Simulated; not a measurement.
# ZnRh3, PBE: a self-consistent calculation at fixed positions

Program: an electronic-structure code (development build), plane waves with its own PAW datasets. The cell is a known structure type with other elements put in, then strained and with its atoms displaced. It was generated, and needn't be a real material.

## Input

Lengths are in Å, energies in eV and positions fractional. Keys for the starting density, mixing and convergence are left out.

```yaml
crystal:
  lattice:
    - [3.780336, -0.058089, -0.01412]
    - [-0.058089, 3.706607, -0.068203]
    - [-0.01412, -0.068203, 3.786653]
  atoms:
    - { symbol: Zn, position: [0.007541, 0.01871, 0.005368] }
    - { symbol: Rh, position: [0.99953, 0.539572, 0.542196] }
    - { symbol: Rh, position: [0.497691, 0.01176, 0.552373] }
    - { symbol: Rh, position: [0.521308, 0.481465, 0.979673] }
kpoints:
  mp_grid: { grid: [5, 5, 5], shift: [0.0, 0.0, 0.5] }
magnetization:
  spin_polarized: false
scf:
  occupations: { method: fermi_dirac }
  lower_state_search: "off"
hamiltonian:
  pseudopotentials: { kind: paw }
  xc: pbe
basis:
  ecutwfc: 420
```

## Result

- Free energy: -22527.2311 eV per cell, -5631.8078 eV per atom (its zero depends on the PAW datasets)
- Energy extrapolated to zero smearing: -22527.1603 eV per cell
- Valence electrons: 63
- k-points at the start of the run: 63
- Spin: not polarised

Electrons near each atom are the smooth valence density's integral over a sphere (radii in Å: Zn 1.40, Rh 1.40). The spheres may overlap, only waves up to 11 Å⁻¹ are summed, and the values aren't ionic charges.

| Atom | Electrons |
|---|---|
| Zn 1 | 11.83 |
| Rh 2 | 16.55 |
| Rh 3 | 16.61 |
| Rh 4 | 16.64 |

Long-wave Fourier components of the smooth valence density, as its integral over the cell times exp(-iG·r), in electrons:

| h k l | d, Å | Re | Im |
|---|---|---|---|
| 0 0 1 | 3.785 | -2.12 | 8.66 |
| 1 0 0 | 3.779 | -3.00 | 1.08 |
| 0 1 0 | 3.703 | -2.69 | -0.40 |
| 0 1 -1 | 2.697 | -1.49 | -2.85 |
| 1 -1 0 | 2.687 | -1.75 | -5.12 |
| 1 0 -1 | 2.685 | -1.66 | 3.09 |
| 1 0 1 | 2.663 | -1.90 | -1.06 |
| 1 1 0 | 2.605 | -1.44 | 1.41 |
| 0 1 1 | 2.600 | -1.89 | -4.37 |
| 1 -1 1 | 2.213 | 29.7 | -2.63 |
| 1 1 -1 | 2.178 | 29.0 | 0.18 |
| 1 -1 -1 | 2.170 | 27.1 | 4.69 |
| 1 1 1 | 2.115 | 26.7 | -6.79 |
| 0 0 2 | 1.892 | 22.0 | -5.63 |

This state isn't known to be the ground state.
